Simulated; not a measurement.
# Pb2CoTeO6N, PBEsol: a self-consistent calculation at fixed positions

Program: an electronic-structure code (development build), plane waves with its own PAW datasets. The cell is a crystal's, with a point defect. It was generated, and needn't be a real material.

## Input

Lengths are in Å, energies in eV and positions fractional. Keys for the starting density, mixing and convergence are left out.

```yaml
crystal:
  lattice:
    - [-3.074533, 2.983247, 4.23811]
    - [2.94256, -2.914284, 4.095984]
    - [3.094061, 2.933811, -4.189331]
  atoms:
    - { symbol: Pb, position: [0.247829, 0.740795, 0.493758] }
    - { symbol: Pb, position: [0.751724, 0.247409, 0.494213] }
    - { symbol: Co, position: [0.006018, 0.001963, 0.002618] }
    - { symbol: Te, position: [0.505286, 0.499442, 0.002698] }
    - { symbol: O, position: [0.259803, 0.260999, 0.533741] }
    - { symbol: O, position: [0.260361, 0.741878, 0.994677] }
    - { symbol: O, position: [0.733536, 0.732262, 0.474213] }
    - { symbol: O, position: [0.740179, 0.268138, 0.999024] }
    - { symbol: O, position: [0.251046, 0.265121, 0.004785] }
    - { symbol: O, position: [0.738786, 0.748221, 0.001891] }
    - { symbol: "N", position: [0.630865, 0.630957, 0.592465] }
kpoints:
  mp_grid: { grid: [4, 4, 4], shift: [0.0, 0.5, 0.0] }
magnetization:
  spin_polarized: false
scf:
  occupations: { method: fermi_dirac, width: 0.022 }
  lower_state_search: "off"
hamiltonian:
  pseudopotentials: { kind: paw }
  xc: pbesol
basis:
  ecutwfc: 420
```

## Result

- Free energy: -39235.9961 eV per cell, -3566.9087 eV per atom (its zero depends on the PAW datasets)
- Energy extrapolated to zero smearing: -39235.9889 eV per cell
- Valence electrons: 102
- k-points at the start of the run: 32
- Spin: not polarised

Electrons near each atom are the smooth valence density's integral over a sphere (radii in Å: Pb 1.40, Co 1.39, Te 1.40, O 0.95, N 1.02). The spheres may overlap, only waves up to 11 Å⁻¹ are summed, and the values aren't ionic charges.

| Atom | Electrons |
|---|---|
| Pb 1 | 11.83 |
| Pb 2 | 11.82 |
| Co 3 | 16.26 |
| Te 4 | 14.77 |
| O 5 | 5.58 |
| O 6 | 5.55 |
| O 7 | 5.79 |
| O 8 | 5.59 |
| O 9 | 5.57 |
| O 10 | 5.59 |
| N 11 | 4.96 |

Long-wave Fourier components of the smooth valence density, as its integral over the cell times exp(-iG·r), in electrons:

| h k l | d, Å | Re | Im |
|---|---|---|---|
| 1 0 -1 | 4.961 | 3.95 | -1.05 |
| 1 0 0 | 4.862 | -2.14 | 2.72 |
| 0 1 0 | 4.816 | -3.25 | 2.71 |
| 0 1 -1 | 4.786 | 4.65 | -1.05 |
| 0 0 1 | 4.239 | 13.6 | 1.29 |
| 1 -1 0 | 4.210 | 20.6 | 0.37 |
| 1 1 -1 | 4.165 | 14.5 | 2.80 |
| 1 -1 -1 | 3.017 | 25.1 | -2.66 |
| 2 0 -1 | 3.012 | 25.9 | 1.14 |
| 1 1 -2 | 2.986 | 30.8 | -3.91 |
| 1 -1 1 | 2.958 | 24.7 | 1.06 |
| 1 1 0 | 2.956 | 27.3 | -4.00 |
| 0 2 -1 | 2.912 | 25.3 | 5.22 |
| 1 0 -2 | 2.580 | 2.29 | -1.00 |

This state isn't known to be the ground state.
